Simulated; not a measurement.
# Hg4Yb2, r2SCAN: a self-consistent calculation at fixed positions

Program: an electronic-structure code (development build), plane waves with its own PAW datasets. The cell is strained, with displaced atoms. It was generated, and needn't be a real material.

## Input

Lengths are in Å, energies in eV and positions fractional. Keys for the starting density, mixing and convergence are left out.

```yaml
crystal:
  lattice:
    - [2.499152, 4.438526, -0.043525]
    - [-2.436698, 4.402468, -0.08051]
    - [0.053393, -0.103381, 7.289846]
  atoms:
    - { symbol: Hg, position: [0.284258, 0.367863, 0.22588] }
    - { symbol: Hg, position: [0.351026, 0.326425, 0.704126] }
    - { symbol: Hg, position: [0.628979, 0.721338, 0.251567] }
    - { symbol: Hg, position: [0.641072, 0.669164, 0.750971] }
    - { symbol: Yb, position: [0.96429, 0.969476, 0.007148] }
    - { symbol: Yb, position: [0.001642, 0.023015, 0.487027] }
kpoints:
  mp_grid: { grid: [4, 4, 3], shift: [0.5, 0.5, 0.5] }
magnetization:
  spin_polarized: false
scf:
  occupations: { method: fermi_dirac }
  lower_state_search: standard
hamiltonian:
  pseudopotentials: { kind: paw }
  xc: r2scan
basis:
  ecutwfc: 500
```

## Result

- Free energy: -82925.7850 eV per cell, -13820.9642 eV per atom (its zero depends on the PAW datasets)
- Energy extrapolated to zero smearing: -82925.6746 eV per cell
- Valence electrons: 128
- k-points at the start of the run: 24
- Spin: not polarised

Electrons near each atom are the smooth valence density's integral over a sphere (radii in Å: Hg 1.40, Yb 1.40). The spheres may overlap, only waves up to 11 Å⁻¹ are summed, and the values aren't ionic charges.

| Atom | Electrons |
|---|---|
| Hg 1 | 18.67 |
| Hg 2 | 18.64 |
| Hg 3 | 18.66 |
| Hg 4 | 18.63 |
| Yb 5 | 21.94 |
| Yb 6 | 21.94 |

Long-wave Fourier components of the smooth valence density, as the integral over the cell of the density times exp(-iG·r), in electrons:

| h k l | d, Å | Re | Im |
|---|---|---|---|
| 0 0 1 | 7.287 | -2.46 | -3.34 |
| 1 1 0 | 4.419 | 5.80 | 4.55 |
| 1 0 0 | 4.336 | 4.84 | -0.35 |
| 0 1 0 | 4.282 | 9.88 | 4.58 |
| 1 1 -1 | 3.827 | -1.84 | 5.26 |
| 0 1 -1 | 3.736 | -3.06 | 11.6 |
| 1 1 1 | 3.732 | 0.41 | 11.5 |
| 1 0 -1 | 3.727 | 5.03 | 12.1 |
| 1 0 1 | 3.725 | -1.82 | -1.26 |
| 0 1 1 | 3.649 | 3.61 | 4.57 |
| 0 0 2 | 3.643 | -18.7 | -10.4 |
| 1 1 -2 | 2.851 | 42.4 | 0.47 |
| 0 1 -2 | 2.812 | 59.0 | -10.5 |
| 1 0 -2 | 2.790 | 63.0 | -0.86 |

This state isn't known to be the ground state.
